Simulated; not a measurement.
# La2Se4V2O2, a composed functional: a self-consistent calculation at fixed positions

Program: an electronic-structure code (development build), plane waves with its own PAW datasets. The cell is a slab in vacuum. It was generated, and needn't be a real material.

## Input

Lengths are in Å, energies in eV and positions fractional. Keys for the starting density, mixing and convergence are left out.

```yaml
crystal:
  lattice:
    - [3.976833, 0.0, 0.0]
    - [-2.097816, -5.858414, 0.0]
    - [0.0, 0.0, 19.928396]
  atoms:
    - { symbol: La, position: [0.768753, 0.534042, 0.191273] }
    - { symbol: La, position: [0.234349, 0.467749, 0.360004] }
    - { symbol: Se, position: [0.996979, 0.088257, 0.191436] }
    - { symbol: Se, position: [0.997468, 0.908504, 0.366309] }
    - { symbol: Se, position: [0.406308, 0.736227, 0.081816] }
    - { symbol: Se, position: [0.615003, 0.30424, 0.045822] }
    - { symbol: V, position: [0.505049, 0.022246, 0.268281] }
    - { symbol: V, position: [0.999367, 0.004267, 0.064748] }
    - { symbol: O, position: [0.336757, 0.708611, 0.265707] }
    - { symbol: O, position: [0.610702, 0.342814, 0.321001] }
kpoints:
  mp_grid: { grid: [5, 3, 1], shift: [0.0, 0.5, 0.0] }
magnetization:
  spin_polarized: false
scf:
  occupations: { method: cold, width: 0.018 }
  lower_state_search: "off"
hamiltonian:
  pseudopotentials: { kind: paw }
  xc:
    exchange: { pbe: { weight: 1.0, kappa: 1.275, mu: 0.1888 } }
    correlation: { pbe: { weight: 1.0, beta: 0.0427 } }
basis:
  ecutwfc: 420
```

## Result

- Free energy: -41295.9400 eV per cell, -4129.5940 eV per atom (its zero depends on the PAW datasets)
- Energy extrapolated to zero smearing: -41295.9403 eV per cell
- Valence electrons: 124
- k-points at the start of the run: 8
- Spin: not polarised

Electrons near each atom are the smooth valence density's integral over a sphere (radii in Å: La 1.40, Se 1.40, V 1.40, O 0.95). The spheres may overlap, only waves up to 11 Å⁻¹ are summed, and the values aren't ionic charges.

| Atom | Electrons |
|---|---|
| La 1 | 8.14 |
| La 2 | 8.40 |
| Se 3 | 15.17 |
| Se 4 | 15.00 |
| Se 5 | 15.06 |
| Se 6 | 14.94 |
| V 7 | 12.40 |
| V 8 | 11.92 |
| O 9 | 5.69 |
| O 10 | 5.73 |

Long-wave Fourier components of the smooth valence density, as its integral over the cell times exp(-iG·r), in electrons:

| h k l | d, Å | Re | Im |
|---|---|---|---|
| 0 0 1 | 19.928 | 28.4 | -86.2 |
| 0 0 2 | 9.964 | -14.3 | -13.9 |
| 0 0 3 | 6.643 | 23.9 | -21.3 |
| 0 1 0 | 5.858 | 20.5 | 0.01 |
| 0 1 1 | 5.621 | 4.82 | -21.9 |
| 0 1 -1 | 5.621 | 1.17 | 10.9 |
| 0 1 2 | 5.050 | -10.1 | -4.18 |
| 0 1 -2 | 5.050 | -4.88 | 1.80 |
| 0 0 4 | 4.982 | -6.37 | -32.6 |
| 0 1 3 | 4.394 | 6.59 | -0.44 |
| 0 1 -3 | 4.394 | -7.41 | -2.52 |
| 0 0 5 | 3.986 | 0.64 | -15.8 |
| 0 1 4 | 3.795 | 5.05 | -13.2 |
| 0 1 -4 | 3.795 | -2.01 | -11.7 |

This state isn't known to be the ground state.
